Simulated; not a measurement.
# AgI2, PBE: a self-consistent calculation at fixed positions

Program: an electronic-structure code (development build), plane waves with its own PAW datasets. The cell is a known structure type with other elements put in, then strained and with its atoms displaced. It was generated, and needn't be a real material.

## Input

Lengths are in Å, energies in eV and positions fractional. Keys for the starting density, mixing and convergence are left out.

```yaml
crystal:
  lattice:
    - [4.510071, -0.089488, 0.038771]
    - [-2.332535, 3.899917, 0.011071]
    - [-2.215489, 1.389106, 7.263455]
  atoms:
    - { symbol: Ag, position: [0.996731, 0.996322, 0.964428] }
    - { symbol: I, position: [0.279972, 0.764938, 0.757753] }
    - { symbol: I, position: [0.827637, 0.280567, 0.254117] }
kpoints:
  mp_grid: { grid: [5, 5, 3], shift: [0.5, 0.0, 0.5] }
magnetization:
  spin_polarized: false
scf:
  occupations: { method: gaussian, width: 0.0335 }
  lower_state_search: "off"
hamiltonian:
  pseudopotentials: { kind: paw }
  xc: pbe
basis:
  ecutwfc: 420
```

## Result

- Free energy: -22616.2295 eV per cell, -7538.7432 eV per atom (its zero depends on the PAW datasets)
- Energy extrapolated to zero smearing: -22616.2271 eV per cell
- Valence electrons: 53
- k-points at the start of the run: 38
- Spin: not polarised

Electrons near each atom are the smooth valence density's integral over a sphere (radii in Å: Ag 1.40, I 1.40). The spheres may overlap, only waves up to 11 Å⁻¹ are summed, and the values aren't ionic charges.

| Atom | Electrons |
|---|---|
| Ag 1 | 17.79 |
| I 2 | 14.99 |
| I 3 | 14.94 |

Long-wave Fourier components of the smooth valence density, as its integral over the cell times exp(-iG·r), in electrons:

| h k l | d, Å | Re | Im |
|---|---|---|---|
| 0 0 1 | 7.271 | 17.4 | 3.83 |
| 1 -1 -1 | 3.891 | 11.6 | -2.85 |
| 0 1 0 | 3.783 | 13.3 | 0.50 |
| 1 0 0 | 3.782 | 17.8 | -0.89 |
| 1 -1 0 | 3.731 | -8.79 | 4.54 |
| 0 1 1 | 3.652 | -9.22 | 7.68 |
| 0 0 2 | 3.636 | -10.4 | 7.89 |
| 1 0 -1 | 3.582 | -7.97 | 3.91 |
| 1 -1 -2 | 3.193 | 32.7 | -8.26 |
| 1 0 1 | 3.166 | 32.0 | -4.43 |
| 0 1 -1 | 3.122 | 33.4 | -4.78 |
| 1 -1 1 | 2.943 | 13.8 | 2.34 |
| 0 1 2 | 2.912 | 11.4 | 5.50 |
| 1 0 -2 | 2.843 | 7.80 | -4.15 |

This state isn't known to be the ground state.
